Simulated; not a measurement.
# GdHg, PBE: a self-consistent calculation at fixed positions

Program: an electronic-structure code (development build), plane waves with its own PAW datasets. The cell is disordered. It was generated, and needn't be a real material.

## Input

Lengths are in Å, energies in eV and positions fractional. Keys for the starting density, mixing and convergence are left out.

```yaml
crystal:
  lattice:
    - [3.720805, 0.27322, 0.336726]
    - [0.677151, 3.917911, -0.03378]
    - [-0.134578, 0.236332, 3.995457]
  atoms:
    - { symbol: Gd, position: [0.507784, 0.100074, 0.26722] }
    - { symbol: Hg, position: [0.907516, 0.498662, 0.756089] }
kpoints:
  mp_grid: { grid: [5, 5, 5], shift: [0.0, 0.5, 0.5] }
magnetization:
  spin_polarized: false
scf:
  occupations: { method: fermi_dirac }
  lower_state_search: "off"
hamiltonian:
  pseudopotentials: { kind: paw }
  xc: pbe
basis:
  ecutwfc: 420
```

## Result

- Free energy: -23139.5612 eV per cell, -11569.7806 eV per atom (its zero depends on the PAW datasets)
- Energy extrapolated to zero smearing: -23139.1219 eV per cell
- Valence electrons: 38
- k-points at the start of the run: 63
- Spin: not polarised

Electrons near each atom are the smooth valence density's integral over a sphere (radii in Å: Gd 1.40, Hg 1.40). The spheres may overlap, only waves up to 11 Å⁻¹ are summed, and the values aren't ionic charges.

| Atom | Electrons |
|---|---|
| Gd 1 | 15.82 |
| Hg 2 | 18.66 |

Long-wave Fourier components of the smooth valence density, as the integral over the cell of the density times exp(-iG·r), in electrons:

| h k l | d, Å | Re | Im |
|---|---|---|---|
| 0 0 1 | 3.995 | -0.81 | 2.38 |
| 0 1 0 | 3.858 | -4.73 | -7.54 |
| 1 0 0 | 3.631 | -0.08 | 8.48 |
| 1 1 0 | 3.029 | -18.7 | -0.35 |
| 0 1 1 | 2.818 | -7.08 | -19.2 |
| 1 0 1 | 2.759 | -4.40 | 19.6 |
| 0 1 -1 | 2.734 | 4.31 | 19.8 |
| 1 0 -1 | 2.621 | 6.89 | -18.2 |
| 1 1 1 | 2.495 | 11.8 | -2.47 |
| 1 -1 0 | 2.377 | -15.3 | -9.93 |
| 1 1 -1 | 2.340 | -10.1 | 0.73 |
| 1 -1 1 | 2.056 | 0.89 | -0.67 |
| 1 -1 -1 | 2.029 | -0.16 | 1.12 |
| 0 0 2 | 1.998 | -14.2 | 2.02 |

This state isn't known to be the ground state. Spin polarisation was switched off, and a magnetic state may lie much lower.
